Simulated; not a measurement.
# Ce4Ni4Pb2, r2SCAN +U: a self-consistent calculation at fixed positions

Program: an electronic-structure code (development build), plane waves with its own PAW datasets. The cell is a known structure type with other elements put in, at an estimated volume. It was generated, and needn't be a real material.

## Input

Lengths are in Å, energies in eV and positions fractional. Keys for the starting density, mixing and convergence are left out.

```yaml
crystal:
  lattice:
    - [7.815399, 0.0, 0.0]
    - [0.0, 7.815399, 0.0]
    - [0.0, 0.0, 3.819876]
  atoms:
    - { symbol: Ce, position: [0.1773, 0.6773, 0.5] }
    - { symbol: Ce, position: [0.3227, 0.1773, 0.5] }
    - { symbol: Ce, position: [0.8227, 0.3227, 0.5] }
    - { symbol: Ce, position: [0.6773, 0.8227, 0.5] }
    - { symbol: Ni, position: [0.376, 0.876, 0.0] }
    - { symbol: Ni, position: [0.124, 0.376, 0.0] }
    - { symbol: Ni, position: [0.624, 0.124, 0.0] }
    - { symbol: Ni, position: [0.876, 0.624, 0.0] }
    - { symbol: Pb, position: [0.0, 0.0, 0.0] }
    - { symbol: Pb, position: [0.5, 0.5, 0.0] }
kpoints:
  mp_grid: { grid: [3, 3, 5], shift: [0.5, 0.5, 0.5] }
magnetization:
  spin_polarized: false
scf:
  occupations: { method: cold, width: 0.0549 }
hamiltonian:
  pseudopotentials: { kind: paw }
  xc: r2scan
  hubbard:
    projectors: all-electron-ortho-atomic
    sites:
      - { species: Ce, l: f, u: 6.92, j: 0.82 }
      - { species: Ni, l: d, u: 4.41, j: 0.87 }
basis:
  ecutwfc: 500
```

## Result

- Free energy: -73569.3360 eV per cell, -7356.9336 eV per atom (its zero depends on the PAW datasets)
- Energy extrapolated to zero smearing: -73569.3332 eV per cell
- Valence electrons: 148
- k-points at the start of the run: 23 (the crystal's symmetry wasn't imposed)
- Spin: not polarised

Electrons near each atom are the smooth valence density's integral over a sphere (radii in Å: Ce 1.40, Ni 1.38, Pb 1.40). The spheres may overlap, only waves up to 11 Å⁻¹ are summed, and the values aren't ionic charges.

| Atom | Electrons |
|---|---|
| Ce 1 | 9.20 |
| Ce 2 | 9.20 |
| Ce 3 | 9.20 |
| Ce 4 | 9.20 |
| Ni 5 | 17.59 |
| Ni 6 | 17.59 |
| Ni 7 | 17.59 |
| Ni 8 | 17.59 |
| Pb 9 | 12.12 |
| Pb 10 | 12.12 |

Eigenvalues of the Hubbard occupation matrices (for one spin):

- Ce 1 4f: 0.01 0.01 0.01 0.01 0.01 0.02 0.34
- Ce 2 4f: 0.01 0.01 0.01 0.01 0.01 0.02 0.34
- Ce 3 4f: 0.01 0.01 0.01 0.01 0.01 0.02 0.34
- Ce 4 4f: 0.01 0.01 0.01 0.01 0.01 0.02 0.34
- Ni 5 3d: 0.86 0.90 0.92 0.92 0.92
- Ni 6 3d: 0.86 0.90 0.92 0.92 0.92
- Ni 7 3d: 0.86 0.90 0.92 0.92 0.92
- Ni 8 3d: 0.86 0.90 0.92 0.92 0.92

Long-wave Fourier components of the smooth valence density, as the integral over the cell of the density times exp(-iG·r), in electrons:

| h k l | d, Å | Re | Im |
|---|---|---|---|
| 1 1 0 | 5.526 | -17.5 | 0.00 |
| 1 -1 0 | 5.526 | -17.5 | 0.00 |
| 0 2 0 | 3.908 | 3.96 | 0.00 |
| 2 0 0 | 3.908 | 3.96 | 0.00 |
| 0 0 1 | 3.820 | 54.1 | 0.00 |
| 1 2 0 | 3.495 | 25.3 | 0.00 |
| 1 -2 0 | 3.495 | -25.3 | 0.00 |
| 2 1 0 | 3.495 | -25.3 | 0.00 |
| 2 -1 0 | 3.495 | 25.3 | 0.00 |
| 1 1 1 | 3.142 | -8.90 | -0.01 |
| 1 1 -1 | 3.142 | -8.90 | 0.01 |
| 1 -1 1 | 3.142 | -8.90 | -0.01 |
| 1 -1 -1 | 3.142 | -8.90 | 0.01 |
| 2 2 0 | 2.763 | 19.4 | 0.00 |

This state isn't known to be the ground state. Spin polarisation was switched off, and a magnetic state may lie much lower.
